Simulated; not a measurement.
# Ag2Hg3Ti2, PBE: a self-consistent calculation at fixed positions

Program: an electronic-structure code (development build), plane waves with its own PAW datasets. The cell is a crystal's, with a point defect. It was generated, and needn't be a real material.

## Input

Lengths are in Å, energies in eV and positions fractional. Keys for the starting density, mixing and convergence are left out.

```yaml
crystal:
  lattice:
    - [4.135742, 0.013579, -0.009665]
    - [0.013579, 4.155955, 0.040022]
    - [-0.018911, 0.078308, 8.102551]
  atoms:
    - { symbol: Ag, position: [0.022798, 0.992919, 0.961189] }
    - { symbol: Ag, position: [0.064796, 0.068569, 0.484862] }
    - { symbol: Hg, position: [0.934872, 0.538637, 0.746087] }
    - { symbol: Hg, position: [0.433408, 0.961813, 0.224959] }
    - { symbol: Hg, position: [0.483318, 0.956456, 0.736079] }
    - { symbol: Ti, position: [0.390993, 0.523877, 0.034617] }
    - { symbol: Ti, position: [0.480848, 0.523768, 0.467022] }
kpoints:
  mp_grid: { grid: [4, 4, 3], shift: [0.5, 0.0, 0.5] }
magnetization:
  spin_polarized: false
scf:
  occupations: { method: fermi_dirac }
  lower_state_search: "off"
hamiltonian:
  pseudopotentials: { kind: paw }
  xc: pbe
basis:
  ecutwfc: 420
```

## Result

- Free energy: -61616.8058 eV per cell, -8802.4008 eV per atom (its zero depends on the PAW datasets)
- Energy extrapolated to zero smearing: -61616.6786 eV per cell
- Valence electrons: 122
- k-points at the start of the run: 24
- Spin: not polarised

Electrons near each atom are the smooth valence density's integral over a sphere (radii in Å: Ag 1.40, Hg 1.40, Ti 1.40). The spheres may overlap, only waves up to 11 Å⁻¹ are summed, and the values aren't ionic charges.

| Atom | Electrons |
|---|---|
| Ag 1 | 18.34 |
| Ag 2 | 18.22 |
| Hg 3 | 18.85 |
| Hg 4 | 18.90 |
| Hg 5 | 18.86 |
| Ti 6 | 10.87 |
| Ti 7 | 10.71 |

Long-wave Fourier components of the smooth valence density, as its integral over the cell times exp(-iG·r), in electrons:

| h k l | d, Å | Re | Im |
|---|---|---|---|
| 0 0 1 | 8.101 | 0.36 | 16.7 |
| 0 1 0 | 4.155 | 26.1 | 8.57 |
| 1 0 0 | 4.136 | -2.15 | -16.7 |
| 0 0 2 | 4.051 | -0.67 | 1.54 |
| 0 1 1 | 3.727 | -1.87 | -1.62 |
| 1 0 -1 | 3.691 | 12.8 | -18.7 |
| 1 0 1 | 3.676 | -10.1 | 15.8 |
| 0 1 -1 | 3.669 | 6.42 | 15.0 |
| 1 1 0 | 2.941 | 0.68 | -21.2 |
| 0 1 2 | 2.929 | 0.62 | -8.72 |
| 1 -1 0 | 2.922 | 2.31 | -2.34 |
| 1 0 -2 | 2.901 | 23.0 | -22.5 |
| 1 0 2 | 2.887 | 20.5 | 2.19 |
| 0 1 -2 | 2.873 | -4.00 | -14.3 |

This state isn't known to be the ground state.
